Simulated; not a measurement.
# AuSe, HSE06: a self-consistent calculation at fixed positions

Program: an electronic-structure code (development build), plane waves with its own PAW datasets. The cell is a known structure type with other elements put in, then strained and with its atoms displaced. It was generated, and needn't be a real material.

## Input

Lengths are in Å, energies in eV and positions fractional. Keys for the starting density, mixing and convergence are left out.

```yaml
crystal:
  lattice:
    - [-0.008817, 2.516042, 2.625905]
    - [2.710666, 0.046972, 2.570116]
    - [2.738968, 2.488555, 0.01867]
  atoms:
    - { symbol: Au, position: [0.51141, 0.479065, 0.481132] }
    - { symbol: Se, position: [0.029997, 0.96611, 0.009019] }
kpoints:
  mp_grid: { grid: [4, 4, 4], shift: [0, 0, 0] }
magnetization:
  spin_polarized: false
scf:
  occupations: { method: fermi_dirac, width: 0.0169 }
hamiltonian:
  pseudopotentials: { kind: paw }
  xc: hse06
basis:
  ecutwfc: 420
```

## Result

The hybrid ran on the mesh above. Its free energy and density were then corrected to a 6×6×6 mesh, by adding the change that a PBE run showed between the two meshes.

- Free energy: -18621.9235 eV per cell, -9310.9618 eV per atom (its zero depends on the PAW datasets)
- Valence electrons: 35
- k-points at the start of the run: 36
- Spin: not polarised

Electrons near each atom are the smooth valence density's integral over a sphere (radii in Å: Au 1.40, Se 1.40). The spheres may overlap, only waves up to 11 Å⁻¹ are summed, and the values aren't ionic charges.

| Atom | Electrons |
|---|---|
| Au 1 | 18.11 |
| Se 2 | 15.32 |

Long-wave Fourier components of the smooth valence density, as the integral over the cell of the density times exp(-iG·r), in electrons:

| h k l | d, Å | Re | Im |
|---|---|---|---|
| 1 0 0 | 3.030 | -1.07 | -1.20 |
| 1 1 1 | 3.019 | -0.71 | -2.44 |
| 0 0 1 | 2.983 | -0.80 | -1.99 |
| 0 1 0 | 2.942 | -0.95 | 0.76 |
| 0 1 1 | 2.729 | 20.4 | 4.23 |
| 1 1 0 | 2.588 | 19.9 | 0.85 |
| 1 0 1 | 2.478 | 18.8 | -1.80 |
| 1 0 -1 | 1.891 | 13.5 | -2.17 |
| 1 2 1 | 1.865 | 13.1 | 3.20 |
| 1 1 2 | 1.842 | 12.9 | 1.16 |
| 1 -1 0 | 1.827 | 12.4 | -3.96 |
| 2 1 1 | 1.817 | 12.8 | -0.90 |
| 0 1 -1 | 1.764 | 12.1 | 1.88 |
| 1 -1 -1 | 1.629 | 1.42 | -0.64 |

This state isn't known to be the ground state.
